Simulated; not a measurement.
# AgO, a composed functional: a self-consistent calculation at fixed positions

Program: an electronic-structure code (development build), plane waves with its own PAW datasets. The cell is a known structure type with other elements put in, at an estimated volume. It was generated, and needn't be a real material.

## Input

Lengths are in Å, energies in eV and positions fractional. Keys for the starting density, mixing and convergence are left out.

```yaml
crystal:
  lattice:
    - [0.0, 2.435164, 2.435164]
    - [2.435164, 0.0, 2.435164]
    - [2.435164, 2.435164, 0.0]
  atoms:
    - { symbol: Ag, position: [0.0, 0.0, 0.0] }
    - { symbol: O, position: [0.25, 0.25, 0.25] }
kpoints:
  mp_grid: { grid: [6, 6, 6], shift: [0.0, 0.0, 0.0] }
magnetization:
  spin_polarized: false
scf:
  occupations: { method: fermi_dirac }
  lower_state_search: "off"
hamiltonian:
  pseudopotentials: { kind: paw }
  xc: { exchange: { rpw86: 0.88, rpbe: 0.12 }, correlation: pbe }
basis:
  ecutwfc: 420
```

## Result

- Free energy: -8201.8014 eV per cell, -4100.9007 eV per atom (its zero depends on the PAW datasets)
- Energy extrapolated to zero smearing: -8201.7622 eV per cell
- Valence electrons: 25
- k-points at the start of the run: 16
- Spin: not polarised

Electrons near each atom are the smooth valence density's integral over a sphere (radii in Å: Ag 1.40, O 0.95). The spheres may overlap, only waves up to 11 Å⁻¹ are summed, and the values aren't ionic charges.

| Atom | Electrons |
|---|---|
| Ag 1 | 18.20 |
| O 2 | 5.59 |

Long-wave Fourier components of the smooth valence density, as its integral over the cell times exp(-iG·r), in electrons:

| h k l | d, Å | Re | Im |
|---|---|---|---|
| 0 0 1 | 2.812 | 12.0 | -4.24 |
| 0 1 0 | 2.812 | 12.0 | -4.24 |
| 1 0 0 | 2.812 | 12.0 | -4.24 |
| 1 1 1 | 2.812 | 12.0 | 4.24 |
| 0 1 1 | 2.435 | 6.82 | 0.00 |
| 1 0 1 | 2.435 | 6.82 | 0.00 |
| 1 1 0 | 2.435 | 6.82 | 0.00 |
| 0 1 -1 | 1.722 | 9.00 | 0.00 |
| 1 0 -1 | 1.722 | 9.00 | 0.00 |
| 1 1 2 | 1.722 | 9.00 | 0.00 |
| 1 -1 0 | 1.722 | 9.00 | 0.00 |
| 1 2 1 | 1.722 | 9.00 | 0.00 |
| 2 1 1 | 1.722 | 9.00 | 0.00 |
| 0 1 2 | 1.468 | 4.82 | 1.70 |

This state isn't known to be the ground state.
